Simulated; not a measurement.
# GdInPd2, PBE: a self-consistent calculation at fixed positions

Program: an electronic-structure code (development build), plane waves with its own PAW datasets. The cell is strained, with displaced atoms. It was generated, and needn't be a real material.

## Input

Lengths are in Å, energies in eV and positions fractional. Keys for the starting density, mixing and convergence are left out.

```yaml
crystal:
  lattice:
    - [0.010275, 3.392385, 3.307982]
    - [3.260103, -0.033442, 3.351699]
    - [3.119651, 3.29565, 0.10701]
  atoms:
    - { symbol: Gd, position: [0.526234, 0.476054, 0.485665] }
    - { symbol: In, position: [0.067911, 0.983368, 0.963385] }
    - { symbol: Pd, position: [0.256215, 0.261409, 0.246446] }
    - { symbol: Pd, position: [0.770769, 0.745172, 0.795474] }
kpoints:
  mp_grid: { grid: [5, 5, 5], shift: [0.0, 0.5, 0.5] }
magnetization:
  spin_polarized: true
scf:
  occupations: { method: fermi_dirac }
hamiltonian:
  pseudopotentials: { kind: paw }
  xc: pbe
basis:
  ecutwfc: 420
```

## Result

- Free energy: -28877.8423 eV per cell, -7219.4606 eV per atom (its zero depends on the PAW datasets)
- Energy extrapolated to zero smearing: -28877.8043 eV per cell
- Valence electrons: 67
- k-points at the start of the run: 63
- Spin: collinear
- Total spin moment of the cell: about 7.2 μB

Electrons near each atom are the smooth valence density's integral over a sphere (radii in Å: Gd 1.40, In 1.40, Pd 1.40). The spheres may overlap, only waves up to 11 Å⁻¹ are summed, and the values aren't ionic charges. The spin moments are the program's own, from other spheres that don't overlap.

| Atom | Electrons | Spin moment, μB |
|---|---|---|
| Gd 1 | 16.05 | 6.87 |
| In 2 | 11.73 | 0.01 |
| Pd 3 | 17.49 | 0.03 |
| Pd 4 | 17.51 | 0.03 |

Long-wave Fourier components of the smooth valence density, as its integral over the cell times exp(-iG·r), in electrons:

| h k l | d, Å | Re | Im |
|---|---|---|---|
| 0 1 0 | 3.864 | -4.75 | -0.91 |
| 1 1 1 | 3.809 | -7.35 | -0.82 |
| 1 0 0 | 3.789 | -2.80 | -1.81 |
| 0 0 1 | 3.644 | 0.57 | 0.38 |
| 1 0 1 | 3.358 | -4.72 | 2.87 |
| 1 1 0 | 3.273 | -5.86 | -0.13 |
| 0 1 1 | 3.180 | -5.84 | 8.94 |
| 2 1 1 | 2.368 | 30.5 | -9.40 |
| 1 -1 0 | 2.357 | 31.1 | -6.66 |
| 1 2 1 | 2.337 | 31.2 | -2.75 |
| 0 1 -1 | 2.320 | 31.2 | 1.73 |
| 1 1 2 | 2.264 | 28.7 | -4.00 |
| 1 0 -1 | 2.229 | 28.7 | -4.42 |
| 2 0 1 | 2.035 | -6.10 | -0.17 |

This state isn't known to be the ground state.
